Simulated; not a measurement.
# Ti2N2Br2, a composed functional: a self-consistent calculation at fixed positions

Program: an electronic-structure code (development build), plane waves with its own PAW datasets. The cell is a known structure type with other elements put in, at an estimated volume. It was generated, and needn't be a real material.

## Input

Lengths are in Å, energies in eV and positions fractional. Keys for the starting density, mixing and convergence are left out.

```yaml
crystal:
  lattice:
    - [4.094043, 0.0, 0.0]
    - [0.0, 3.561897, 0.0]
    - [0.0, 0.0, 8.654585]
  atoms:
    - { symbol: Ti, position: [0.0, 0.5, 0.095], spin: 1.0 }
    - { symbol: Ti, position: [0.5, 0.0, 0.905], spin: 1.0 }
    - { symbol: "N", position: [0.0, 0.0, 0.965], spin: 0.0 }
    - { symbol: "N", position: [0.5, 0.5, 0.035], spin: 0.0 }
    - { symbol: Br, position: [0.0, 0.0, 0.35], spin: 0.0 }
    - { symbol: Br, position: [0.5, 0.5, 0.65], spin: 0.0 }
kpoints:
  mp_grid: { grid: [3, 3, 1], shift: [0, 0, 0] }
magnetization:
  spin_polarized: true
scf:
  occupations: { method: fermi_dirac }
hamiltonian:
  pseudopotentials: { kind: paw }
  xc:
    exchange: pbe
    correlation: pbe
    exx: [{ coeff: 0.289, omega: 1.113 }, { coeff: 0.039 }]
basis:
  ecutwfc: 420
```

## Result

The hybrid ran on the mesh above. Its free energy and density were then corrected to a 5×5×2 mesh, by adding the change that a PBE run showed between the two meshes.

- Free energy: -11343.2973 eV per cell, -1890.5496 eV per atom (its zero depends on the PAW datasets)
- Valence electrons: 48
- k-points at the start of the run: 4
- Spin: collinear, with every site's spin moment under 0.01 μB

Electrons near each atom are the smooth valence density's integral over a sphere (radii in Å: Ti 1.40, N 1.02, Br 1.40). The spheres may overlap, only waves up to 11 Å⁻¹ are summed, and the values aren't ionic charges.

| Atom | Electrons |
|---|---|
| Ti 1 | 10.90 |
| Ti 2 | 10.90 |
| N 3 | 4.86 |
| N 4 | 4.86 |
| Br 5 | 6.01 |
| Br 6 | 6.01 |

Long-wave Fourier components of the smooth valence density, as its integral over the cell times exp(-iG·r), in electrons:

| h k l | d, Å | Re | Im |
|---|---|---|---|
| 0 0 1 | 8.655 | 20.1 | 0.00 |
| 0 0 2 | 4.327 | 11.4 | 0.00 |
| 1 0 1 | 3.701 | 0.00 | -13.7 |
| 1 0 -1 | 3.701 | 0.00 | 13.7 |
| 0 1 1 | 3.294 | 0.00 | 4.64 |
| 0 1 -1 | 3.294 | 0.00 | -4.64 |
| 1 0 2 | 2.974 | 0.00 | -4.99 |
| 1 0 -2 | 2.974 | 0.00 | 4.99 |
| 0 0 3 | 2.885 | 7.57 | 0.00 |
| 0 1 2 | 2.750 | 0.00 | 19.5 |
| 0 1 -2 | 2.750 | 0.00 | -19.5 |
| 1 1 0 | 2.687 | -2.23 | 0.00 |
| 1 -1 0 | 2.687 | -2.23 | 0.00 |
| 1 1 1 | 2.566 | -6.77 | 0.00 |

This state isn't known to be the ground state.
